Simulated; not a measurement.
# GeWAg2Se4, PBEsol +U: a self-consistent calculation at fixed positions

Program: an electronic-structure code (development build), plane waves with its own PAW datasets. The cell is a known structure type with other elements put in, at an estimated volume. It was generated, and needn't be a real material.

## Input

Lengths are in Å, energies in eV and positions fractional. Keys for the starting density, mixing and convergence are left out.

```yaml
crystal:
  lattice:
    - [-3.360783, 3.458397, 3.929802]
    - [3.360783, -3.458397, 3.929802]
    - [3.360783, 3.458397, -3.929802]
  atoms:
    - { symbol: Ge, position: [0.5, 0.5, 0.0] }
    - { symbol: W, position: [0.0, 0.0, 0.0] }
    - { symbol: Ag, position: [0.7092, 0.2092, 0.5] }
    - { symbol: Ag, position: [0.2908, 0.7908, 0.5] }
    - { symbol: Se, position: [0.85125, 0.85325, 0.384] }
    - { symbol: Se, position: [0.46925, 0.46725, 0.616] }
    - { symbol: Se, position: [0.14875, 0.53275, 0.002] }
    - { symbol: Se, position: [0.53075, 0.14675, 0.998] }
kpoints:
  mp_grid: { grid: [4, 4, 4], shift: [0.0, 0.0, 0.0] }
magnetization:
  spin_polarized: false
scf:
  occupations: { method: fermi_dirac, width: 0.0842 }
  lower_state_search: "off"
hamiltonian:
  pseudopotentials: { kind: paw }
  xc: pbesol
  hubbard:
    projectors: all-electron-ortho-atomic
    sites: [{ species: Ag, l: d, u_eff: 1.58 }]
basis:
  ecutwfc: 420
```

## Result

- Free energy: -51245.0501 eV per cell, -6405.6313 eV per atom (its zero depends on the PAW datasets)
- Energy extrapolated to zero smearing: -51244.9180 eV per cell
- Valence electrons: 130
- k-points at the start of the run: 18
- Spin: not polarised

Electrons near each atom are the smooth valence density's integral over a sphere (radii in Å: Ge 1.40, W 1.40, Ag 1.40, Se 1.40). The spheres may overlap, only waves up to 11 Å⁻¹ are summed, and the values aren't ionic charges.

| Atom | Electrons |
|---|---|
| Ge 1 | 13.60 |
| W 2 | 11.78 |
| Ag 3 | 18.17 |
| Ag 4 | 18.17 |
| Se 5 | 15.13 |
| Se 6 | 15.13 |
| Se 7 | 15.13 |
| Se 8 | 15.13 |

Eigenvalues of the Hubbard occupation matrices (for one spin):

- Ag 3 4d: 0.96 0.99 0.99 0.99 0.99
- Ag 4 4d: 0.96 0.99 0.99 0.99 0.99

Long-wave Fourier components of the smooth valence density, as its integral over the cell times exp(-iG·r), in electrons:

| h k l | d, Å | Re | Im |
|---|---|---|---|
| 1 0 0 | 5.192 | -20.0 | 0.00 |
| 0 1 -1 | 5.192 | -20.0 | 0.00 |
| 0 1 0 | 5.108 | -3.12 | 0.00 |
| 1 0 -1 | 5.108 | -3.12 | 0.00 |
| 0 0 1 | 4.820 | -2.89 | 0.00 |
| 1 -1 0 | 4.820 | -2.89 | 0.00 |
| 1 1 -1 | 3.930 | -27.0 | 0.00 |
| 1 -1 1 | 3.458 | 11.6 | 0.00 |
| 1 -1 -1 | 3.361 | 10.5 | 0.00 |
| 1 1 0 | 3.046 | 36.9 | 34.6 |
| 0 2 -1 | 3.046 | 36.9 | -34.6 |
| 1 1 -2 | 3.046 | 36.9 | 34.6 |
| 2 0 -1 | 3.046 | 36.9 | -34.6 |
| 0 1 -2 | 2.864 | 9.49 | -22.6 |

This state isn't known to be the ground state.
